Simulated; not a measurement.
# F6PtTl, r2SCAN with spin-orbit coupling: a self-consistent calculation at fixed positions

Program: an electronic-structure code (development build), plane waves with its own PAW datasets. The cell is a known structure type with other elements put in, at an estimated volume. It was generated, and needn't be a real material.

## Input

Lengths are in Å, energies in eV and positions fractional. Keys for the starting density, mixing and convergence are left out.

```yaml
crystal:
  lattice:
    - [5.319281, 0.0, 0.0]
    - [-2.659641, 4.606634, 0.0]
    - [0.0, -3.071086, 4.956995]
  atoms:
    - { symbol: F, position: [0.239, 0.888, 0.76] }
    - { symbol: F, position: [0.872, 0.111, 0.76] }
    - { symbol: F, position: [0.649, 0.521, 0.76] }
    - { symbol: F, position: [0.761, 0.112, 0.24] }
    - { symbol: F, position: [0.128, 0.889, 0.24] }
    - { symbol: F, position: [0.351, 0.479, 0.24] }
    - { symbol: Pt, position: [0.0, 0.0, 0.0] }
    - { symbol: Tl, position: [0.5, 0.0, 0.5] }
kpoints:
  mp_grid: { grid: [4, 5, 4], shift: [0.5, 0.0, 0.0] }
magnetization:
  noncollinear: true
  spin_orbit: true
scf:
  occupations: { method: fermi_dirac }
hamiltonian:
  pseudopotentials: { kind: paw_fr }
  xc: r2scan
basis:
  ecutwfc: 500
```

## Result

- Free energy: -28791.2775 eV per cell, -3598.9097 eV per atom (its zero depends on the PAW datasets)
- Energy extrapolated to zero smearing: -28791.2459 eV per cell
- Valence electrons: 73
- k-points at the start of the run: 40
- Spin: spinor wavefunctions, with every site's spin moment under 0.01 μB

Electrons near each atom are the smooth valence density's integral over a sphere (radii in Å: F 0.96, Pt 1.40, Tl 1.40). The spheres may overlap, only waves up to 11 Å⁻¹ are summed, and the values aren't ionic charges.

| Atom | Electrons |
|---|---|
| F 1 | 6.75 |
| F 2 | 6.75 |
| F 3 | 6.75 |
| F 4 | 6.75 |
| F 5 | 6.75 |
| F 6 | 6.75 |
| Pt 7 | 17.28 |
| Tl 8 | 11.35 |

Long-wave Fourier components of the smooth valence density, as its integral over the cell times exp(-iG·r), in electrons:

| h k l | d, Å | Re | Im |
|---|---|---|---|
| 0 0 1 | 4.957 | 7.04 | 0.00 |
| 0 1 -1 | 4.400 | 6.58 | 0.00 |
| 1 -1 0 | 4.400 | 6.59 | 0.00 |
| 1 0 0 | 4.400 | 6.59 | 0.00 |
| 0 1 0 | 3.916 | 27.8 | 0.00 |
| 1 0 -1 | 3.916 | 27.8 | 0.00 |
| 1 -1 1 | 3.916 | 27.8 | 0.00 |
| 0 1 -2 | 2.893 | 11.3 | 0.00 |
| 1 -1 -1 | 2.893 | 11.3 | 0.00 |
| 1 0 1 | 2.893 | 11.3 | 0.00 |
| 1 1 -1 | 2.660 | 1.84 | 0.00 |
| 1 -2 1 | 2.660 | 1.84 | 0.00 |
| 2 -1 0 | 2.660 | 1.84 | 0.00 |
| 0 1 1 | 2.499 | 2.24 | 0.00 |

This state isn't known to be the ground state.
